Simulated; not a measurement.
# Ir4Se4N4, a composed functional: a self-consistent calculation at fixed positions

Program: an electronic-structure code (development build), plane waves with its own PAW datasets. The cell is a known structure type with other elements put in, then strained and with its atoms displaced. It was generated, and needn't be a real material.

## Input

Lengths are in Å, energies in eV and positions fractional. Keys for the starting density, mixing and convergence are left out.

```yaml
crystal:
  lattice:
    - [4.552228, 0.011073, -0.011587]
    - [0.011073, 4.600481, -0.002615]
    - [-0.019911, -0.004494, 7.864555]
  atoms:
    - { symbol: Ir, position: [0.004206, 0.493003, 0.674156] }
    - { symbol: Ir, position: [0.491689, 0.999547, 0.681743] }
    - { symbol: Ir, position: [0.006576, 0.985082, 0.323931] }
    - { symbol: Ir, position: [0.501354, 0.496129, 0.318901] }
    - { symbol: Se, position: [0.004021, 0.980993, 0.919152] }
    - { symbol: Se, position: [0.496296, 0.499357, 0.913315] }
    - { symbol: Se, position: [0.005425, 0.498122, 0.086531] }
    - { symbol: Se, position: [0.505788, 0.987317, 0.094541] }
    - { symbol: "N", position: [0.027287, 0.014035, 0.627212] }
    - { symbol: "N", position: [0.501906, 0.497072, 0.625062] }
    - { symbol: "N", position: [0.998674, 0.487783, 0.368409] }
    - { symbol: "N", position: [0.490188, 0.99699, 0.365936] }
kpoints:
  mp_grid: { grid: [4, 4, 3], shift: [0.5, 0.0, 0.5] }
magnetization:
  spin_polarized: false
scf:
  occupations: { method: fermi_dirac }
  lower_state_search: "off"
hamiltonian:
  pseudopotentials: { kind: paw }
  xc: { exchange: r2scan, correlation: pbe }
basis:
  ecutwfc: 500
```

## Result

- Free energy: -71217.6299 eV per cell, -5934.8025 eV per atom (its zero depends on the PAW datasets)
- Energy extrapolated to zero smearing: -71217.5185 eV per cell
- Valence electrons: 152
- k-points at the start of the run: 24
- Spin: not polarised

Electrons near each atom are the smooth valence density's integral over a sphere (radii in Å: Ir 1.40, Se 1.40, N 1.02). The spheres may overlap, only waves up to 11 Å⁻¹ are summed, and the values aren't ionic charges.

| Atom | Electrons |
|---|---|
| Ir 1 | 15.67 |
| Ir 2 | 15.68 |
| Ir 3 | 15.70 |
| Ir 4 | 15.68 |
| Se 5 | 15.08 |
| Se 6 | 15.08 |
| Se 7 | 15.12 |
| Se 8 | 15.14 |
| N 9 | 4.67 |
| N 10 | 4.65 |
| N 11 | 4.67 |
| N 12 | 4.69 |

Long-wave Fourier components of the smooth valence density, as its integral over the cell times exp(-iG·r), in electrons:

| h k l | d, Å | Re | Im |
|---|---|---|---|
| 0 0 1 | 7.864 | 10.8 | -1.39 |
| 0 1 0 | 4.600 | -0.18 | 2.09 |
| 1 0 0 | 4.552 | -0.06 | -2.98 |
| 0 1 -1 | 3.973 | -1.06 | 2.71 |
| 0 1 1 | 3.969 | 1.19 | 1.78 |
| 1 0 -1 | 3.949 | -1.43 | 0.57 |
| 0 0 2 | 3.932 | -8.25 | -1.08 |
| 1 0 1 | 3.931 | 0.86 | 0.75 |
| 1 1 0 | 3.244 | -0.11 | -0.42 |
| 1 -1 0 | 3.228 | -0.09 | -1.47 |
| 1 1 -1 | 3.003 | -0.31 | 5.83 |
| 1 1 1 | 2.994 | 1.07 | -1.95 |
| 0 1 -2 | 2.991 | 0.65 | 0.71 |
| 1 -1 -1 | 2.989 | 0.09 | 4.85 |

This state isn't known to be the ground state.
